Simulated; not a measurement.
# As2Cu4, PBE with spin-orbit coupling: a self-consistent calculation at fixed positions

Program: an electronic-structure code (development build), plane waves with its own PAW datasets. The cell matches entry 1527863 of the Crystallography Open Database, at 1.042 times its volume per atom.

## Input

Lengths are in Å, energies in eV and positions fractional. Keys for the starting density, mixing and convergence are left out.

```yaml
crystal:
  lattice:
    - [3.839953, 0.0, 0.0]
    - [0.0, 3.839953, 0.0]
    - [0.0, 0.0, 6.023496]
  atoms:
    - { symbol: As, position: [0.0, 0.5, 0.709] }
    - { symbol: As, position: [0.5, 0.0, 0.291] }
    - { symbol: Cu, position: [0.0, 0.0, 0.0], spin: 1, spin_axis: [0.0, 0.0, 1.0] }
    - { symbol: Cu, position: [0.5, 0.5, 0.0], spin: 1, spin_axis: [0.0, 0.0, 1.0] }
    - { symbol: Cu, position: [0.0, 0.5, 0.303], spin: 1, spin_axis: [0.0, 0.0, 1.0] }
    - { symbol: Cu, position: [0.5, 0.0, 0.697], spin: 1, spin_axis: [0.0, 0.0, 1.0] }
kpoints:
  mp_grid: { grid: [5, 5, 3], shift: [0.0, 0.0, 0.5] }
magnetization:
  noncollinear: true
  spin_orbit: true
scf:
  occupations: { method: gaussian, width: 0.1173 }
hamiltonian:
  pseudopotentials: { kind: paw_fr }
  xc: pbe
basis:
  ecutwfc: 420
```

## Result

- Free energy: -36214.5876 eV per cell, -6035.7646 eV per atom (its zero depends on the PAW datasets)
- Energy extrapolated to zero smearing: -36214.5841 eV per cell
- Valence electrons: 106
- k-points at the start of the run: 12
- Spin: spinor wavefunctions, with every site's spin moment under 0.01 μB

Electrons near each atom are the smooth valence density's integral over a sphere (radii in Å: As 1.40, Cu 1.40). The spheres may overlap, only waves up to 11 Å⁻¹ are summed, and the values aren't ionic charges.

| Atom | Electrons |
|---|---|
| As 1 | 14.16 |
| As 2 | 14.16 |
| Cu 3 | 18.75 |
| Cu 4 | 18.75 |
| Cu 5 | 18.60 |
| Cu 6 | 18.60 |

Long-wave Fourier components of the smooth valence density, as its integral over the cell times exp(-iG·r), in electrons:

| h k l | d, Å | Re | Im |
|---|---|---|---|
| 0 0 1 | 6.024 | 16.9 | 0.00 |
| 0 1 1 | 3.238 | 0.00 | 8.10 |
| 0 1 -1 | 3.238 | 0.00 | -8.10 |
| 1 0 1 | 3.238 | 0.00 | -8.10 |
| 1 0 -1 | 3.238 | 0.00 | 8.10 |
| 0 0 2 | 3.012 | -11.2 | 0.00 |
| 1 1 0 | 2.715 | -18.7 | 0.00 |
| 1 -1 0 | 2.715 | -18.7 | 0.00 |
| 1 1 1 | 2.475 | 39.3 | 0.00 |
| 1 1 -1 | 2.475 | 39.3 | 0.00 |
| 1 -1 1 | 2.475 | 39.3 | 0.00 |
| 1 -1 -1 | 2.475 | 39.3 | 0.00 |
| 0 1 2 | 2.370 | 0.00 | -7.58 |
| 0 1 -2 | 2.370 | 0.00 | 7.58 |

This state isn't known to be the ground state.
